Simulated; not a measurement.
# C6N2Br2, r2SCAN: a self-consistent calculation at fixed positions

Program: an electronic-structure code (development build), plane waves with its own PAW datasets. The cell is a slab in vacuum. It was generated, and needn't be a real material.

## Input

Lengths are in Å, energies in eV and positions fractional. Keys for the starting density, mixing and convergence are left out.

```yaml
crystal:
  lattice:
    - [6.121524, 0.0, 0.0]
    - [-0.001894, 6.136411, 0.0]
    - [0.0, 0.0, 21.21226589]
  atoms:
    - { symbol: C, position: [0.242765, 0.701889, 0.47199084] }
    - { symbol: C, position: [0.742306, 0.239631, 0.45402847] }
    - { symbol: C, position: [0.243845, 0.859738, 0.44063997] }
    - { symbol: C, position: [0.743354, 0.079882, 0.49119204] }
    - { symbol: C, position: [0.245368, 0.023732, 0.40071155] }
    - { symbol: C, position: [0.737262, 0.908495, 0.53568681] }
    - { symbol: "N", position: [0.24338, 0.105901, 0.59928845] }
    - { symbol: "N", position: [0.746091, 0.755661, 0.56696838] }
    - { symbol: Br, position: [0.240298, 0.484197, 0.529622] }
    - { symbol: Br, position: [0.759847, 0.463578, 0.40914052] }
kpoints:
  mp_grid: { grid: [3, 3, 1], shift: [0.5, 0.5, 0.0] }
magnetization:
  spin_polarized: false
scf:
  occupations: { method: fermi_dirac }
  lower_state_search: "off"
hamiltonian:
  pseudopotentials: { kind: paw }
  xc: r2scan
efield:
  axis: 3
  dipole_correction: true
  amplitude: 0.097
basis:
  ecutwfc: 500
```

## Result

- Free energy: -7844.6884 eV per cell, -784.4688 eV per atom (its zero depends on the PAW datasets)
- Energy extrapolated to zero smearing: -7844.4627 eV per cell
- Valence electrons: 48
- k-points at the start of the run: 5
- Spin: not polarised

Electrons near each atom are the smooth valence density's integral over a sphere (radii in Å: C 1.06, N 1.02, Br 1.40). The spheres may overlap, only waves up to 11 Å⁻¹ are summed, and the values aren't ionic charges.

| Atom | Electrons |
|---|---|
| C 1 | 4.43 |
| C 2 | 4.47 |
| C 3 | 4.97 |
| C 4 | 4.51 |
| C 5 | 3.74 |
| C 6 | 4.96 |
| N 7 | 4.09 |
| N 8 | 5.25 |
| Br 9 | 6.14 |
| Br 10 | 6.47 |

Long-wave Fourier components of the smooth valence density, as the integral over the cell of the density times exp(-iG·r), in electrons:

| h k l | d, Å | Re | Im |
|---|---|---|---|
| 0 0 1 | 21.212 | -43.4 | -2.35 |
| 0 0 2 | 10.606 | 31.3 | 3.62 |
| 0 0 3 | 7.071 | -16.2 | -3.38 |
| 0 1 0 | 6.136 | 3.62 | 2.02 |
| 1 0 0 | 6.122 | 0.55 | -0.02 |
| 0 1 1 | 5.895 | -4.24 | -0.61 |
| 0 1 -1 | 5.895 | -1.81 | -4.08 |
| 1 0 1 | 5.881 | 0.68 | -0.60 |
| 1 0 -1 | 5.881 | -1.57 | -0.23 |
| 0 1 2 | 5.311 | 3.75 | 0.48 |
| 0 1 -2 | 5.311 | -0.73 | 5.59 |
| 0 0 4 | 5.303 | 3.03 | 2.04 |
| 1 0 2 | 5.302 | -1.26 | 1.76 |
| 1 0 -2 | 5.302 | 1.60 | 1.12 |

This state isn't known to be the ground state.
